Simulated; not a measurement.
# Si2Rb6As4, PBE: a self-consistent calculation at fixed positions

Program: an electronic-structure code (development build), plane waves with its own PAW datasets. The cell is a known structure type with other elements put in, then strained and with its atoms displaced. It was generated, and needn't be a real material.

## Input

Lengths are in Å, energies in eV and positions fractional. Keys for the starting density, mixing and convergence are left out.

```yaml
crystal:
  lattice:
    - [4.80063, 4.605862, -0.058033]
    - [4.705375, -4.507469, -0.093178]
    - [3.433416, 0.000503, -9.045341]
  atoms:
    - { symbol: Si, position: [0.208518, 0.771603, 0.773357] }
    - { symbol: Si, position: [0.762861, 0.236191, 0.241181] }
    - { symbol: Rb, position: [0.147587, 0.839192, 0.264875] }
    - { symbol: Rb, position: [0.838355, 0.138183, 0.738243] }
    - { symbol: As, position: [0.101803, 0.687655, 0.651386] }
    - { symbol: As, position: [0.375351, 0.895858, 0.863776] }
    - { symbol: As, position: [0.891489, 0.347393, 0.355611] }
    - { symbol: As, position: [0.627848, 0.109256, 0.143006] }
    - { symbol: Rb, position: [0.347866, 0.260374, 0.471418] }
    - { symbol: Rb, position: [0.778358, 0.68985, 0.02429] }
    - { symbol: Rb, position: [0.633207, 0.777495, 0.527115] }
    - { symbol: Rb, position: [0.257712, 0.392083, 0.950912] }
kpoints:
  mp_grid: { grid: [3, 3, 2], shift: [0.0, 0.5, 0.5] }
magnetization:
  spin_polarized: false
scf:
  occupations: { method: fermi_dirac }
  lower_state_search: "off"
hamiltonian:
  pseudopotentials: { kind: paw }
  xc: pbe
basis:
  ecutwfc: 420
```

## Result

- Free energy: -40293.3041 eV per cell, -3357.7753 eV per atom (its zero depends on the PAW datasets)
- Energy extrapolated to zero smearing: -40293.2254 eV per cell
- Valence electrons: 122
- k-points at the start of the run: 9
- Spin: not polarised

Electrons near each atom are the smooth valence density's integral over a sphere (radii in Å: Si 1.40, Rb 1.40, As 1.40). The spheres may overlap, only waves up to 11 Å⁻¹ are summed, and the values aren't ionic charges.

| Atom | Electrons |
|---|---|
| Si 1 | 5.63 |
| Si 2 | 5.16 |
| Rb 3 | 7.47 |
| Rb 4 | 7.48 |
| As 5 | 14.69 |
| As 6 | 14.47 |
| As 7 | 14.51 |
| As 8 | 14.54 |
| Rb 9 | 7.49 |
| Rb 10 | 7.51 |
| Rb 11 | 7.49 |
| Rb 12 | 7.54 |

Long-wave Fourier components of the smooth valence density, as its integral over the cell times exp(-iG·r), in electrons:

| h k l | d, Å | Re | Im |
|---|---|---|---|
| 0 0 1 | 8.989 | 0.33 | 1.13 |
| 1 0 0 | 6.413 | 3.47 | 0.43 |
| 0 1 0 | 6.272 | 10.0 | 3.85 |
| 1 0 1 | 6.023 | 7.72 | 0.03 |
| 0 1 1 | 5.946 | -14.3 | 3.90 |
| 1 1 1 | 4.713 | -6.02 | 4.29 |
| 1 0 -1 | 4.673 | -37.2 | -0.57 |
| 0 1 -1 | 4.598 | 36.3 | 0.10 |
| 1 -1 0 | 4.556 | -38.0 | -0.64 |
| 0 0 2 | 4.495 | -5.98 | 2.98 |
| 1 1 0 | 4.416 | -1.46 | 5.61 |
| 1 0 2 | 4.242 | -2.20 | -0.74 |
| 0 1 2 | 4.230 | -1.98 | -3.15 |
| 1 -1 -1 | 4.077 | 0.57 | -0.59 |

This state isn't known to be the ground state.
